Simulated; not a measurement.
# TbO2, r2SCAN +U with spin-orbit coupling: a self-consistent calculation at fixed positions

Program: an electronic-structure code (development build), plane waves with its own PAW datasets. The cell is a known structure type with other elements put in, at an estimated volume, with no exact symmetry. It was generated, and needn't be a real material.

## Input

Lengths are in Å, energies in eV and positions fractional. Keys for the starting density, mixing and convergence are left out.

```yaml
crystal:
  lattice:
    - [0.0, 2.56710791, 2.56710791]
    - [2.56710791, 0.0, 2.56710791]
    - [2.56710791, 2.56710791, 0.0]
  atoms:
    - { symbol: Tb, position: [0.976544425, 0.015933697, 0.000291422] }
    - { symbol: O, position: [0.233753233, 0.28842703, 0.238269326] }
    - { symbol: O, position: [0.749559269, 0.716083791, 0.751486602] }
kpoints:
  mp_grid: { grid: [6, 6, 6], shift: [0.0, 0.0, 0.0] }
magnetization:
  noncollinear: true
  spin_orbit: true
scf:
  occupations: { method: gaussian, width: 0.032 }
hamiltonian:
  pseudopotentials: { kind: paw_fr }
  xc: r2scan
  hubbard:
    projectors: all-electron-ortho-atomic
    sites: [{ species: Tb, l: f, u_eff: 4.11 }]
    double_counting: amf
basis:
  ecutwfc: 500
```

## Result

- Free energy: -11078.0465 eV per cell, -3692.6822 eV per atom (its zero depends on the PAW datasets)
- Energy extrapolated to zero smearing: -11078.0452 eV per cell
- Valence electrons: 31
- k-points at the start of the run: 112
- Spin: spinor wavefunctions, with every site's spin moment under 0.01 μB

Electrons near each atom are the smooth valence density's integral over a sphere (radii in Å: Tb 1.40, O 0.95). The spheres may overlap, only waves up to 11 Å⁻¹ are summed, and the values aren't ionic charges.

| Atom | Electrons |
|---|---|
| Tb 1 | 17.22 |
| O 2 | 5.75 |
| O 3 | 5.76 |

Eigenvalues of the Hubbard occupation matrices (spin and orbital together):

- Tb 1 4f: 0.01 0.01 0.02 0.02 0.06 0.06 0.96 0.96 0.98 0.98 0.99 0.99 0.99 0.99

Long-wave Fourier components of the smooth valence density, as its integral over the cell times exp(-iG·r), in electrons:

| h k l | d, Å | Re | Im |
|---|---|---|---|
| 0 0 1 | 2.964 | 11.8 | -0.01 |
| 0 1 0 | 2.964 | 9.36 | -1.11 |
| 1 0 0 | 2.964 | 11.8 | 1.70 |
| 1 1 1 | 2.964 | 12.7 | 0.61 |
| 0 1 1 | 2.567 | 2.07 | -1.17 |
| 1 0 1 | 2.567 | 2.00 | 0.79 |
| 1 1 0 | 2.567 | 2.12 | 0.17 |
| 0 1 -1 | 1.815 | 11.5 | -0.87 |
| 1 0 -1 | 1.815 | 11.8 | 1.08 |
| 1 1 2 | 1.815 | 11.8 | 0.82 |
| 1 2 1 | 1.815 | 11.5 | -0.07 |
| 1 -1 0 | 1.815 | 11.4 | 1.93 |
| 2 1 1 | 1.815 | 11.6 | 1.90 |
| 0 1 2 | 1.548 | 5.43 | -0.47 |

A later search on this cell and these settings reached a state 999 meV per atom lower, so the state above isn't the ground state. An open f shell has many self-consistent states, and a run often ends in a higher one.
